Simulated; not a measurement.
# LaSn, r2SCANh: a self-consistent calculation at fixed positions

Program: an electronic-structure code (development build), plane waves with its own PAW datasets. The cell is a known structure type with other elements put in, then strained and with its atoms displaced. It was generated, and needn't be a real material.

## Input

Lengths are in Å, energies in eV and positions fractional. Keys for the starting density, mixing and convergence are left out.

```yaml
crystal:
  lattice:
    - [-0.000567, 3.037885, 3.042905]
    - [3.028176, 0.003976, 3.038361]
    - [3.049246, 3.054412, -0.017094]
  atoms:
    - { symbol: La, position: [0.01444, 0.005149, 0.953398] }
    - { symbol: Sn, position: [0.56814, 0.502811, 0.457917] }
kpoints:
  mp_grid: { grid: [3, 3, 3], shift: [0, 0, 0] }
magnetization:
  spin_polarized: false
scf:
  occupations: { method: fermi_dirac, width: 0.0138 }
hamiltonian:
  pseudopotentials: { kind: paw }
  xc: r2scanh
basis:
  ecutwfc: 500
```

## Result

The hybrid ran on the mesh above. Its free energy and density were then corrected to a 5×5×5 mesh, by adding the change that an r2SCAN run showed between the two meshes.

- Free energy: -12303.7617 eV per cell, -6151.8808 eV per atom (its zero depends on the PAW datasets)
- Valence electrons: 25
- k-points at the start of the run: 14
- Spin: not polarised

Electrons near each atom are the smooth valence density's integral over a sphere (radii in Å: La 1.40, Sn 1.40). The spheres may overlap, only waves up to 11 Å⁻¹ are summed, and the values aren't ionic charges.

| Atom | Electrons |
|---|---|
| La 1 | 8.34 |
| Sn 2 | 12.55 |

Long-wave Fourier components of the smooth valence density, as the integral over the cell of the density times exp(-iG·r), in electrons:

| h k l | d, Å | Re | Im |
|---|---|---|---|
| 0 0 1 | 3.536 | -4.12 | -0.96 |
| 1 0 0 | 3.511 | -3.40 | 3.41 |
| 1 1 1 | 3.510 | -4.15 | 2.55 |
| 0 1 0 | 3.504 | -4.23 | 0.00 |
| 1 1 0 | 3.049 | 11.5 | -4.10 |
| 1 0 1 | 3.044 | 12.1 | -0.58 |
| 0 1 1 | 3.039 | 11.9 | 3.05 |
| 1 0 -1 | 2.160 | 6.13 | -4.34 |
| 0 1 -1 | 2.159 | 7.24 | -2.18 |
| 1 1 2 | 2.158 | 7.34 | 1.31 |
| 2 1 1 | 2.150 | 6.48 | -3.10 |
| 1 2 1 | 2.145 | 7.36 | -0.87 |
| 1 -1 0 | 2.143 | 7.01 | -2.36 |
| 1 1 -1 | 1.845 | -2.58 | 2.60 |

This state isn't known to be the ground state.
